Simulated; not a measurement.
# Tl2HgGeSe4, r2SCAN: a self-consistent calculation at fixed positions

Program: an electronic-structure code (development build), plane waves with its own PAW datasets. The cell is a known structure type with other elements put in, then strained and with its atoms displaced. It was generated, and needn't be a real material.

## Input

Lengths are in Å, energies in eV and positions fractional. Keys for the starting density, mixing and convergence are left out.

```yaml
crystal:
  lattice:
    - [-4.086439, 4.084375, 3.444648]
    - [4.093755, -4.093491, 3.464076]
    - [4.074921, 4.081973, -3.455425]
  atoms:
    - { symbol: Tl, position: [0.507203, 0.018057, 0.506894] }
    - { symbol: Tl, position: [0.975696, 0.481684, 0.479283] }
    - { symbol: Hg, position: [0.507158, 0.503435, 0.007091] }
    - { symbol: Ge, position: [0.013253, 0.006079, 0.004463] }
    - { symbol: Se, position: [0.394222, 0.39418, 0.35425] }
    - { symbol: Se, position: [0.606844, 0.958677, 0.002814] }
    - { symbol: Se, position: [0.043565, 0.040924, 0.652437] }
    - { symbol: Se, position: [0.966411, 0.603666, 0.000435] }
kpoints:
  mp_grid: { grid: [4, 4, 3], shift: [0.5, 0.5, 0.5] }
magnetization:
  spin_polarized: false
scf:
  occupations: { method: fermi_dirac }
  lower_state_search: "off"
hamiltonian:
  pseudopotentials: { kind: paw }
  xc: r2scan
basis:
  ecutwfc: 500
```

## Result

- Free energy: -62963.1197 eV per cell, -7870.3900 eV per atom (its zero depends on the PAW datasets)
- Energy extrapolated to zero smearing: -62963.1170 eV per cell
- Valence electrons: 124
- k-points at the start of the run: 24
- Spin: not polarised

Electrons near each atom are the smooth valence density's integral over a sphere (radii in Å: Tl 1.40, Hg 1.40, Ge 1.40, Se 1.40). The spheres may overlap, only waves up to 11 Å⁻¹ are summed, and the values aren't ionic charges.

| Atom | Electrons |
|---|---|
| Tl 1 | 11.14 |
| Tl 2 | 11.14 |
| Hg 3 | 18.42 |
| Ge 4 | 12.74 |
| Se 5 | 14.93 |
| Se 6 | 14.89 |
| Se 7 | 14.91 |
| Se 8 | 14.89 |

Long-wave Fourier components of the smooth valence density, as its integral over the cell times exp(-iG·r), in electrons:

| h k l | d, Å | Re | Im |
|---|---|---|---|
| 1 -1 0 | 5.783 | 19.0 | -1.70 |
| 0 0 1 | 5.767 | 20.0 | -1.95 |
| 0 1 -1 | 5.281 | 0.27 | -0.15 |
| 0 1 0 | 5.280 | 0.00 | -2.53 |
| 1 0 -1 | 5.269 | 0.32 | -1.75 |
| 1 0 0 | 5.268 | 0.13 | 1.02 |
| 1 -1 -1 | 4.084 | 12.7 | 0.50 |
| 1 -1 1 | 4.083 | 13.2 | 1.02 |
| 1 1 -1 | 3.454 | -3.62 | -1.20 |
| 1 -2 0 | 3.236 | -4.71 | 29.8 |
| 1 -2 1 | 3.236 | -4.28 | 33.3 |
| 2 -1 -1 | 3.228 | -6.83 | -32.1 |
| 0 1 -2 | 3.228 | -6.89 | 32.2 |
| 0 1 1 | 3.227 | -5.50 | 34.9 |

This state isn't known to be the ground state.
